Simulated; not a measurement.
# Sr4Sn2S7Cd, PBE: a self-consistent calculation at fixed positions

Program: an electronic-structure code (development build), plane waves with its own PAW datasets. The cell is a crystal's, with a point defect. It was generated, and needn't be a real material.

## Input

Lengths are in Å, energies in eV and positions fractional. Keys for the starting density, mixing and convergence are left out.

```yaml
crystal:
  lattice:
    - [-10.160504, -0.002655, -0.029005]
    - [0.009157, -5.264205, 3.678115]
    - [0.011901, 5.276099, 3.695046]
  atoms:
    - { symbol: Sr, position: [0.992438, 0.186426, 0.226051] }
    - { symbol: Sr, position: [0.522435, 0.194736, 0.221887] }
    - { symbol: Sr, position: [0.740782, 0.48277, 0.858937] }
    - { symbol: Sr, position: [0.226898, 0.82254, 0.442394] }
    - { symbol: Sn, position: [0.74786, 0.926292, 0.456718] }
    - { symbol: Sn, position: [0.238642, 0.438366, 0.896816] }
    - { symbol: S, position: [0.939738, 0.097367, 0.582893] }
    - { symbol: S, position: [0.051615, 0.632243, 0.065887] }
    - { symbol: S, position: [0.567782, 0.094442, 0.648996] }
    - { symbol: S, position: [0.452948, 0.648391, 0.101764] }
    - { symbol: S, position: [0.743943, 0.525464, 0.400736] }
    - { symbol: Cd, position: [0.245922, 0.36784, 0.504624] }
    - { symbol: S, position: [0.747582, 0.932506, 0.078436] }
    - { symbol: S, position: [0.247229, 0.076045, 0.958776] }
kpoints:
  mp_grid: { grid: [2, 3, 3], shift: [0.5, 0.0, 0.5] }
magnetization:
  spin_polarized: false
scf:
  occupations: { method: gaussian, width: 0.0327 }
  lower_state_search: "off"
hamiltonian:
  pseudopotentials: { kind: paw }
  xc: pbe
basis:
  ecutwfc: 420
```

## Result

- Free energy: -40807.8355 eV per cell, -2914.8454 eV per atom (its zero depends on the PAW datasets)
- Energy extrapolated to zero smearing: -40807.8348 eV per cell
- Valence electrons: 130
- k-points at the start of the run: 9
- Spin: not polarised

Electrons near each atom are the smooth valence density's integral over a sphere (radii in Å: Sr 1.40, Sn 1.40, S 1.32, Cd 1.40). The spheres may overlap, only waves up to 11 Å⁻¹ are summed, and the values aren't ionic charges.

| Atom | Electrons |
|---|---|
| Sr 1 | 8.09 |
| Sr 2 | 8.01 |
| Sr 3 | 8.01 |
| Sr 4 | 8.03 |
| Sn 5 | 12.57 |
| Sn 6 | 12.49 |
| S 7 | 5.50 |
| S 8 | 5.37 |
| S 9 | 5.40 |
| S 10 | 5.21 |
| S 11 | 5.32 |
| Cd 12 | 18.96 |
| S 13 | 5.43 |
| S 14 | 5.28 |

Long-wave Fourier components of the smooth valence density, as its integral over the cell times exp(-iG·r), in electrons:

| h k l | d, Å | Re | Im |
|---|---|---|---|
| 1 0 0 | 10.160 | 1.95 | -10.8 |
| 0 0 1 | 6.051 | -13.0 | -10.2 |
| 0 1 0 | 6.032 | -5.21 | -18.1 |
| 0 1 -1 | 5.270 | -15.1 | 16.4 |
| 1 0 -1 | 5.210 | -7.55 | 0.04 |
| 1 -1 0 | 5.197 | 14.0 | 22.8 |
| 1 0 1 | 5.187 | 4.06 | -0.97 |
| 1 1 0 | 5.177 | -14.0 | 22.3 |
| 2 0 0 | 5.080 | -39.1 | -8.15 |
| 1 1 -1 | 4.679 | 4.80 | -5.64 |
| 1 -1 1 | 4.677 | -6.68 | -10.4 |
| 2 0 -1 | 3.900 | 17.4 | 14.4 |
| 2 -1 0 | 3.894 | 16.5 | 4.35 |
| 2 0 1 | 3.881 | 19.0 | -14.5 |

This state isn't known to be the ground state.
